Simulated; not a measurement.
# Se2Ni2Tl, r2SCAN +U: a self-consistent calculation at fixed positions

Program: an electronic-structure code (development build), plane waves with its own PAW datasets. The cell is a crystal's, with a point defect. It was generated, and needn't be a real material.

## Input

Lengths are in Å, energies in eV and positions fractional. Keys for the starting density, mixing and convergence are left out.

```yaml
crystal:
  lattice:
    - [-0.04192, 3.865905, 0.023879]
    - [3.943895, -0.04192, -0.010623]
    - [1.969411, 1.870578, -6.848803]
  atoms:
    - { symbol: Se, position: [0.744169, 0.242802, 0.506233] }
    - { symbol: Ni, position: [0.245824, 0.758201, 0.494623] }
    - { symbol: Se, position: [0.366188, 0.35557, 0.283143] }
    - { symbol: Ni, position: [0.630154, 0.64315, 0.722196] }
    - { symbol: Tl, position: [0.998951, 0.012697, 0.998574] }
kpoints:
  mp_grid: { grid: [5, 5, 3], shift: [0.5, 0.5, 0.5] }
magnetization:
  spin_polarized: false
scf:
  occupations: { method: fermi_dirac }
  lower_state_search: "off"
hamiltonian:
  pseudopotentials: { kind: paw }
  xc: r2scan
  hubbard:
    projectors: all-electron-ortho-atomic
    sites: [{ species: Ni, l: d, u_eff: 3.89 }]
basis:
  ecutwfc: 500
```

## Result

- Free energy: -34099.7981 eV per cell, -6819.9596 eV per atom (its zero depends on the PAW datasets)
- Energy extrapolated to zero smearing: -34099.7515 eV per cell
- Valence electrons: 81
- k-points at the start of the run: 38
- Spin: not polarised

Electrons near each atom are the smooth valence density's integral over a sphere (radii in Å: Se 1.40, Ni 1.38, Tl 1.40). The spheres may overlap, only waves up to 11 Å⁻¹ are summed, and the values aren't ionic charges.

| Atom | Electrons |
|---|---|
| Se 1 | 15.09 |
| Ni 2 | 17.64 |
| Se 3 | 15.12 |
| Ni 4 | 17.49 |
| Tl 5 | 11.13 |

Eigenvalues of the Hubbard occupation matrices (for one spin):

- Ni 2 3d: 0.83 0.90 0.92 0.94 0.95
- Ni 4 3d: 0.84 0.90 0.92 0.95 0.96

Long-wave Fourier components of the smooth valence density, as the integral over the cell of the density times exp(-iG·r), in electrons:

| h k l | d, Å | Re | Im |
|---|---|---|---|
| 0 0 1 | 6.855 | -26.3 | 2.50 |
| 0 1 1 | 3.795 | -9.76 | -5.25 |
| 0 1 0 | 3.784 | -7.12 | 4.21 |
| 1 0 0 | 3.732 | -10.0 | -0.93 |
| 1 0 1 | 3.708 | -8.70 | 0.79 |
| 0 0 2 | 3.428 | 9.57 | -0.13 |
| 0 1 2 | 2.993 | 27.5 | 0.50 |
| 0 1 -1 | 2.978 | 26.5 | -1.82 |
| 1 0 -1 | 2.969 | 28.5 | 4.94 |
| 1 0 2 | 2.934 | 30.4 | -4.31 |
| 1 -1 0 | 2.790 | 6.32 | -0.02 |
| 1 1 1 | 2.731 | 6.18 | -0.89 |
| 1 -1 -1 | 2.596 | 25.7 | -1.66 |
| 1 -1 1 | 2.573 | 22.1 | 4.36 |

This state isn't known to be the ground state. Spin polarisation was switched off, and a magnetic state may lie much lower.
